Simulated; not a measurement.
# Au3K2, a composed functional: a self-consistent calculation at fixed positions

Program: an electronic-structure code (development build), plane waves with its own PAW datasets. The cell is strained, with displaced atoms. It was generated, and needn't be a real material.

## Input

Lengths are in Å, energies in eV and positions fractional. Keys for the starting density, mixing and convergence are left out.

```yaml
crystal:
  lattice:
    - [0.017025, 5.717263, 0.009863]
    - [5.058245, 0.014966, -0.067577]
    - [2.606972, 2.857218, -5.14676]
  atoms:
    - { symbol: Au, position: [0.004952, 0.978021, 0.984644] }
    - { symbol: Au, position: [0.246914, 0.449163, 0.039006] }
    - { symbol: Au, position: [0.744389, 0.495984, 0.995198] }
    - { symbol: K, position: [0.692333, 0.197126, 0.583061] }
    - { symbol: K, position: [0.270047, 0.783983, 0.41449] }
kpoints:
  mp_grid: { grid: [4, 4, 4], shift: [0.5, 0.5, 0.0] }
magnetization:
  spin_polarized: false
scf:
  occupations: { method: cold, width: 0.0398 }
  lower_state_search: "off"
hamiltonian:
  pseudopotentials: { kind: paw }
  xc: { exchange: r2scan, correlation: pbesol }
basis:
  ecutwfc: 500
```

## Result

- Free energy: -42625.2448 eV per cell, -8525.0490 eV per atom (its zero depends on the PAW datasets)
- Energy extrapolated to zero smearing: -42625.2450 eV per cell
- Valence electrons: 75
- k-points at the start of the run: 32
- Spin: not polarised

Electrons near each atom are the smooth valence density's integral over a sphere (radii in Å: Au 1.40, K 1.40). The spheres may overlap, only waves up to 11 Å⁻¹ are summed, and the values aren't ionic charges.

| Atom | Electrons |
|---|---|
| Au 1 | 17.76 |
| Au 2 | 17.79 |
| Au 3 | 17.80 |
| K 4 | 7.84 |
| K 5 | 7.84 |

Long-wave Fourier components of the smooth valence density, as its integral over the cell times exp(-iG·r), in electrons:

| h k l | d, Å | Re | Im |
|---|---|---|---|
| 0 0 1 | 5.117 | 35.5 | -1.97 |
| 1 0 0 | 4.999 | 12.3 | -0.93 |
| 1 0 1 | 4.983 | 7.28 | 0.94 |
| 0 1 1 | 4.583 | -12.3 | 1.83 |
| 0 1 0 | 4.486 | -11.0 | -2.88 |
| 1 1 1 | 3.799 | 1.84 | 0.60 |
| 1 -1 0 | 3.776 | 6.06 | -3.68 |
| 1 1 2 | 3.077 | 23.5 | 5.20 |
| 1 -1 -1 | 3.072 | 21.0 | -2.70 |
| 1 1 0 | 3.025 | 17.3 | 2.18 |
| 1 -1 1 | 3.006 | 26.9 | -2.00 |
| 1 0 -1 | 2.934 | 21.2 | -0.30 |
| 1 0 2 | 2.925 | 12.1 | 4.00 |
| 0 1 2 | 2.864 | -18.4 | 4.11 |

This state isn't known to be the ground state.
